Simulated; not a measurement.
# Ni3Al3Tb3, r2SCAN: a self-consistent calculation at fixed positions

Program: an electronic-structure code (development build), plane waves with its own PAW datasets. The cell is a slab in vacuum. It was generated, and needn't be a real material.

## Input

Lengths are in Å, energies in eV and positions fractional. Keys for the starting density, mixing and convergence are left out.

```yaml
crystal:
  lattice:
    - [7.075053, 0.0, 0.0]
    - [-3.518375, 6.111889, 0.0]
    - [0.0, 0.0, 19.17525359]
  atoms:
    - { symbol: Ni, position: [0.988274, 0.983757, 0.44327967] }
    - { symbol: Al, position: [0.265695, 0.995756, 0.55424241] }
    - { symbol: Al, position: [0.748567, 0.749312, 0.54735453] }
    - { symbol: Al, position: [0.005678, 0.259989, 0.55158565] }
    - { symbol: Ni, position: [0.315156, 0.646187, 0.53998412] }
    - { symbol: Ni, position: [0.691088, 0.34746, 0.55672033] }
    - { symbol: Tb, position: [0.564422, 0.979118, 0.44768899] }
    - { symbol: Tb, position: [0.475788, 0.465069, 0.44702134] }
    - { symbol: Tb, position: [0.989852, 0.541265, 0.45245095] }
kpoints:
  mp_grid: { grid: [3, 3, 1], shift: [0.0, 0.0, 0.0] }
magnetization:
  spin_polarized: false
scf:
  occupations: { method: fermi_dirac }
hamiltonian:
  pseudopotentials: { kind: paw }
  xc: r2scan
efield:
  axis: 3
  dipole_correction: true
  amplitude: -0.233
basis:
  ecutwfc: 500
```

## Result

- Free energy: -49006.3066 eV per cell, -5445.1452 eV per atom (its zero depends on the PAW datasets)
- Energy extrapolated to zero smearing: -49006.0134 eV per cell
- Valence electrons: 120
- k-points at the start of the run: 5
- Spin: not polarised

Electrons near each atom are the smooth valence density's integral over a sphere (radii in Å: Ni 1.38, Al 1.40, Tb 1.40). The spheres may overlap, only waves up to 11 Å⁻¹ are summed, and the values aren't ionic charges.

| Atom | Electrons |
|---|---|
| Ni 1 | 17.28 |
| Al 2 | 1.76 |
| Al 3 | 1.93 |
| Al 4 | 1.91 |
| Ni 5 | 17.59 |
| Ni 6 | 17.40 |
| Tb 7 | 16.82 |
| Tb 8 | 16.84 |
| Tb 9 | 16.90 |

Long-wave Fourier components of the smooth valence density, as its integral over the cell times exp(-iG·r), in electrons:

| h k l | d, Å | Re | Im |
|---|---|---|---|
| 0 0 1 | 19.175 | -112 | -10.3 |
| 0 0 2 | 9.588 | 91.0 | 18.7 |
| 0 0 3 | 6.392 | -61.1 | -24.0 |
| 1 0 0 | 6.132 | -9.00 | 6.48 |
| 1 -1 0 | 6.115 | -12.2 | 2.35 |
| 0 1 0 | 6.112 | -16.8 | 4.21 |
| 1 0 1 | 5.840 | 9.04 | -9.47 |
| 1 0 -1 | 5.840 | 8.07 | -1.75 |
| 1 -1 1 | 5.826 | 13.7 | -9.59 |
| 1 -1 -1 | 5.826 | 10.0 | 4.35 |
| 0 1 1 | 5.823 | 19.0 | -11.0 |
| 0 1 -1 | 5.823 | 13.4 | 2.17 |
| 1 0 2 | 5.166 | -8.33 | 10.6 |
| 1 0 -2 | 5.166 | -6.18 | -4.15 |

This state isn't known to be the ground state.
